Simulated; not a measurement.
# Co2Sb2, a composed functional: a self-consistent calculation at fixed positions

Program: an electronic-structure code (development build), plane waves with its own PAW datasets. The cell matches entry 9008885 of the Crystallography Open Database, at 0.982 times its volume per atom.

## Input

Lengths are in Å, energies in eV and positions fractional. Keys for the starting density, mixing and convergence are left out.

```yaml
crystal:
  lattice:
    - [1.921299, 3.327784, 0.0]
    - [-1.921299, 3.327784, 0.0]
    - [0.0, 0.0, 5.156597]
  atoms:
    - { symbol: Co, position: [0.0, 0.0, 0.0], spin: 3.0 }
    - { symbol: Co, position: [0.0, 0.0, 0.5], spin: 3.0 }
    - { symbol: Sb, position: [0.33333, 0.33334, 0.25] }
    - { symbol: Sb, position: [0.66666, 0.66667, 0.75] }
kpoints:
  mp_grid: { grid: [5, 5, 4], shift: [0, 0, 0] }
magnetization:
  spin_polarized: true
scf:
  occupations: { method: fermi_dirac }
hamiltonian:
  pseudopotentials: { kind: paw }
  xc:
    exchange: pbe
    correlation: pbe
    exx: { coeff: 0.436, omega: 0.183 }
basis:
  ecutwfc: 420
```

## Result

- Free energy: -23230.9045 eV per cell, -5807.7261 eV per atom (its zero depends on the PAW datasets)
- Energy extrapolated to zero smearing: -23230.8877 eV per cell
- Valence electrons: 64
- k-points at the start of the run: 15
- Spin: collinear
- Total spin moment of the cell: about 2.7 μB

Electrons near each atom are the smooth valence density's integral over a sphere (radii in Å: Co 1.39, Sb 1.40). The spheres may overlap, only waves up to 11 Å⁻¹ are summed, and the values aren't ionic charges. The spin moments are the program's own, from other spheres that don't overlap.

| Atom | Electrons | Spin moment, μB |
|---|---|---|
| Co 1 | 17.03 | 1.56 |
| Co 2 | 16.91 | 2.08 |
| Sb 3 | 13.41 | -0.20 |
| Sb 4 | 13.41 | -0.20 |

Long-wave Fourier components of the smooth valence density, as its integral over the cell times exp(-iG·r), in electrons:

| h k l | d, Å | Re | Im |
|---|---|---|---|
| 0 0 1 | 5.157 | 0.07 | 0.00 |
| 1 1 0 | 3.328 | 16.9 | 0.00 |
| 0 1 0 | 3.328 | 16.9 | 0.00 |
| 1 0 0 | 3.328 | 16.9 | 0.00 |
| 1 1 1 | 2.796 | 14.5 | 0.00 |
| 1 1 -1 | 2.796 | -14.4 | 0.00 |
| 0 1 1 | 2.796 | -14.4 | 0.00 |
| 0 1 -1 | 2.796 | 14.5 | 0.00 |
| 1 0 1 | 2.796 | -14.4 | 0.00 |
| 1 0 -1 | 2.796 | 14.5 | 0.00 |
| 0 0 2 | 2.578 | 7.64 | 0.00 |
| 0 1 2 | 2.038 | 25.5 | 0.00 |
| 0 1 -2 | 2.038 | 25.5 | 0.00 |
| 1 0 2 | 2.038 | 25.5 | 0.00 |

This state isn't known to be the ground state.
